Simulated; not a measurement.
# Y2Ru4Ge4, PBE: a self-consistent calculation at fixed positions

Program: an electronic-structure code (development build), plane waves with its own PAW datasets. The cell is a crystal's, with a point defect. It was generated, and needn't be a real material.

## Input

Lengths are in Å, energies in eV and positions fractional. Keys for the starting density, mixing and convergence are left out.

```yaml
crystal:
  lattice:
    - [-2.077753, 2.079821, 5.031824]
    - [4.239848, 0.060811, 0.010106]
    - [2.199376, 6.500528, -5.091715]
  atoms:
    - { symbol: "Y", position: [0.021674, 0.967805, 0.988459] }
    - { symbol: "Y", position: [0.517001, 0.971973, 0.490944] }
    - { symbol: Ru, position: [0.094696, 0.218337, 0.622972] }
    - { symbol: Ru, position: [0.608788, 0.227986, 0.130127] }
    - { symbol: Ru, position: [0.37979, 0.772891, 0.870343] }
    - { symbol: Ge, position: [0.864194, 0.762724, 0.384922] }
    - { symbol: Ge, position: [0.016489, 0.331373, 0.30109] }
    - { symbol: Ge, position: [0.572975, 0.461279, 0.782566] }
    - { symbol: Ru, position: [0.420804, 0.654477, 0.208366] }
    - { symbol: Ge, position: [0.93697, 0.646489, 0.667695] }
kpoints:
  mp_grid: { grid: [4, 5, 3], shift: [0.0, 0.0, 0.0] }
magnetization:
  spin_polarized: false
scf:
  occupations: { method: fermi_dirac }
  lower_state_search: "off"
hamiltonian:
  pseudopotentials: { kind: paw }
  xc: pbe
basis:
  ecutwfc: 420
```

## Result

- Free energy: -48392.9041 eV per cell, -4839.2904 eV per atom (its zero depends on the PAW datasets)
- Energy extrapolated to zero smearing: -48392.7821 eV per cell
- Valence electrons: 142
- k-points at the start of the run: 31
- Spin: not polarised

Electrons near each atom are the smooth valence density's integral over a sphere (radii in Å: Y 1.40, Ru 1.40, Ge 1.40). The spheres may overlap, only waves up to 11 Å⁻¹ are summed, and the values aren't ionic charges.

| Atom | Electrons |
|---|---|
| Y 1 | 8.82 |
| Y 2 | 8.88 |
| Ru 3 | 15.39 |
| Ru 4 | 15.33 |
| Ru 5 | 15.13 |
| Ge 6 | 13.44 |
| Ge 7 | 13.48 |
| Ge 8 | 13.24 |
| Ru 9 | 15.40 |
| Ge 10 | 13.71 |

Long-wave Fourier components of the smooth valence density, as its integral over the cell times exp(-iG·r), in electrons:

| h k l | d, Å | Re | Im |
|---|---|---|---|
| 0 0 1 | 7.935 | -4.29 | -0.69 |
| 1 0 0 | 5.262 | -0.60 | 2.99 |
| 1 0 -1 | 5.051 | -33.4 | -9.40 |
| 0 0 2 | 3.968 | -21.3 | -3.51 |
| 1 0 1 | 3.928 | -17.8 | -3.71 |
| 0 1 0 | 3.916 | -9.55 | 8.20 |
| 1 -1 -1 | 3.901 | -23.4 | -11.3 |
| 0 1 1 | 3.775 | -5.42 | -2.65 |
| 1 -1 0 | 3.687 | 1.78 | 4.49 |
| 1 0 -2 | 3.676 | 5.75 | 2.52 |
| 1 -1 -2 | 3.341 | 5.02 | -8.88 |
| 0 1 -1 | 3.296 | 6.92 | 3.97 |
| 0 1 2 | 3.059 | 8.38 | 2.44 |
| 1 -1 1 | 2.973 | 7.54 | 6.71 |

This state isn't known to be the ground state.
